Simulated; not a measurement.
# ReSe2I6, PBE: a self-consistent calculation at fixed positions

Program: an electronic-structure code (development build), plane waves with its own PAW datasets. The cell is a known structure type with other elements put in, then strained and with its atoms displaced. It was generated, and needn't be a real material.

## Input

Lengths are in Å, energies in eV and positions fractional. Keys for the starting density, mixing and convergence are left out.

```yaml
crystal:
  lattice:
    - [7.270147, -0.193453, 0.106503]
    - [-3.802609, 6.658683, 0.071002]
    - [-3.600558, 2.405774, 6.365436]
  atoms:
    - { symbol: Re, position: [0.481967, 0.504487, 0.495815] }
    - { symbol: Se, position: [0.780764, 0.242931, 0.304069] }
    - { symbol: Se, position: [0.219273, 0.781834, 0.700129] }
    - { symbol: I, position: [0.364478, 0.263312, 0.27184] }
    - { symbol: I, position: [0.714578, 0.824536, 0.266245] }
    - { symbol: I, position: [0.122844, 0.64335, 0.243915] }
    - { symbol: I, position: [0.630361, 0.710562, 0.741085] }
    - { symbol: I, position: [0.254659, 0.13685, 0.74095] }
    - { symbol: I, position: [0.848279, 0.368292, 0.739845] }
kpoints:
  mp_grid: { grid: [3, 3, 3], shift: [0.0, 0.0, 0.5] }
magnetization:
  spin_polarized: false
scf:
  occupations: { method: fermi_dirac }
  lower_state_search: "off"
hamiltonian:
  pseudopotentials: { kind: paw }
  xc: pbe
basis:
  ecutwfc: 420
```

## Result

- Free energy: -66880.8397 eV per cell, -7431.2044 eV per atom (its zero depends on the PAW datasets)
- Energy extrapolated to zero smearing: -66880.7303 eV per cell
- Valence electrons: 149
- k-points at the start of the run: 14
- Spin: not polarised

Electrons near each atom are the smooth valence density's integral over a sphere (radii in Å: Re 1.40, Se 1.40, I 1.40). The spheres may overlap, only waves up to 11 Å⁻¹ are summed, and the values aren't ionic charges.

| Atom | Electrons |
|---|---|
| Re 1 | 13.71 |
| Se 2 | 14.67 |
| Se 3 | 14.69 |
| I 4 | 15.05 |
| I 5 | 15.16 |
| I 6 | 15.02 |
| I 7 | 15.09 |
| I 8 | 15.08 |
| I 9 | 15.02 |

Long-wave Fourier components of the smooth valence density, as its integral over the cell times exp(-iG·r), in electrons:

| h k l | d, Å | Re | Im |
|---|---|---|---|
| 0 0 1 | 6.372 | -27.8 | -0.05 |
| 1 -1 -1 | 6.138 | -19.5 | -1.65 |
| 0 1 0 | 6.124 | -17.0 | 2.35 |
| 1 0 0 | 5.987 | -11.5 | -0.32 |
| 0 1 1 | 5.505 | 1.46 | 3.80 |
| 1 -1 0 | 5.393 | 2.66 | -5.98 |
| 1 0 -1 | 5.106 | 0.68 | -0.49 |
| 1 0 1 | 3.872 | 20.9 | 0.69 |
| 1 -1 -2 | 3.836 | 19.2 | 3.25 |
| 1 -2 -1 | 3.833 | -2.42 | 5.43 |
| 0 1 -1 | 3.791 | 17.1 | -0.52 |
| 1 1 0 | 3.658 | 2.81 | -6.82 |
| 2 -1 -1 | 3.630 | 10.2 | 0.04 |
| 0 1 2 | 3.360 | 8.94 | -1.68 |

This state isn't known to be the ground state.
